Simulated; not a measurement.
# Be7Co7, BLYP: a self-consistent calculation at fixed positions

Program: an electronic-structure code (development build), plane waves with its own PAW datasets. The cell is a slab in vacuum. It was generated, and needn't be a real material.

## Input

Lengths are in Å, energies in eV and positions fractional. Keys for the starting density, mixing and convergence are left out.

```yaml
crystal:
  lattice:
    - [3.532107, 0.0, 0.0]
    - [-0.023899, 2.503603, 0.0]
    - [0.0, 0.0, 20.56283]
  atoms:
    - { symbol: Be, position: [0.747126, 0.016954, 0.041626] }
    - { symbol: Be, position: [0.274234, 0.986148, 0.127387] }
    - { symbol: Be, position: [0.758828, 0.002108, 0.212939] }
    - { symbol: Be, position: [0.219883, 0.035702, 0.304277] }
    - { symbol: Be, position: [0.745136, 0.989611, 0.386057] }
    - { symbol: Be, position: [0.264134, 0.0203, 0.479403] }
    - { symbol: Be, position: [0.742674, 0.016743, 0.559967] }
    - { symbol: Co, position: [0.249993, 0.49862, 0.038865] }
    - { symbol: Co, position: [0.733286, 0.520728, 0.12987] }
    - { symbol: Co, position: [0.248306, 0.477595, 0.219454] }
    - { symbol: Co, position: [0.747339, 0.520794, 0.305453] }
    - { symbol: Co, position: [0.234439, 0.559745, 0.389289] }
    - { symbol: Co, position: [0.743989, 0.544418, 0.476448] }
    - { symbol: Co, position: [0.239872, 0.507384, 0.564419] }
kpoints:
  mp_grid: { grid: [5, 7, 1], shift: [0.5, 0.5, 0.0] }
magnetization:
  spin_polarized: false
scf:
  occupations: { method: cold, width: 0.0595 }
  lower_state_search: "off"
hamiltonian:
  pseudopotentials: { kind: paw }
  xc: blyp
basis:
  ecutwfc: 420
```

## Result

- Free energy: -36590.1280 eV per cell, -2613.5806 eV per atom (its zero depends on the PAW datasets)
- Energy extrapolated to zero smearing: -36590.1263 eV per cell
- Valence electrons: 133
- k-points at the start of the run: 18
- Spin: not polarised

Electrons near each atom are the smooth valence density's integral over a sphere (radii in Å: Be 1.31, Co 1.39). The spheres may overlap, only waves up to 11 Å⁻¹ are summed, and the values aren't ionic charges.

| Atom | Electrons |
|---|---|
| Be 1 | 2.55 |
| Be 2 | 2.98 |
| Be 3 | 3.03 |
| Be 4 | 3.20 |
| Be 5 | 3.22 |
| Be 6 | 3.03 |
| Be 7 | 2.70 |
| Co 8 | 17.07 |
| Co 9 | 17.59 |
| Co 10 | 17.52 |
| Co 11 | 17.64 |
| Co 12 | 17.58 |
| Co 13 | 17.57 |
| Co 14 | 17.13 |

Long-wave Fourier components of the smooth valence density, as its integral over the cell times exp(-iG·r), in electrons:

| h k l | d, Å | Re | Im |
|---|---|---|---|
| 0 0 1 | 20.563 | -21.9 | -61.9 |
| 0 0 2 | 10.281 | 17.5 | -12.1 |
| 0 0 3 | 6.854 | -8.45 | -5.95 |
| 0 0 4 | 5.141 | 5.05 | -18.2 |
| 0 0 5 | 4.113 | 3.03 | 0.66 |
| 1 0 0 | 3.532 | 0.07 | -12.6 |
| 1 0 1 | 3.481 | 2.21 | -1.03 |
| 1 0 -1 | 3.481 | -6.63 | -2.18 |
| 0 0 6 | 3.427 | -3.47 | -11.8 |
| 1 0 2 | 3.340 | -6.43 | -6.73 |
| 1 0 -2 | 3.340 | 6.73 | -10.6 |
| 1 0 3 | 3.140 | 11.7 | -13.0 |
| 1 0 -3 | 3.140 | -8.06 | -15.0 |
| 0 0 7 | 2.938 | 8.20 | -7.14 |

This state isn't known to be the ground state.
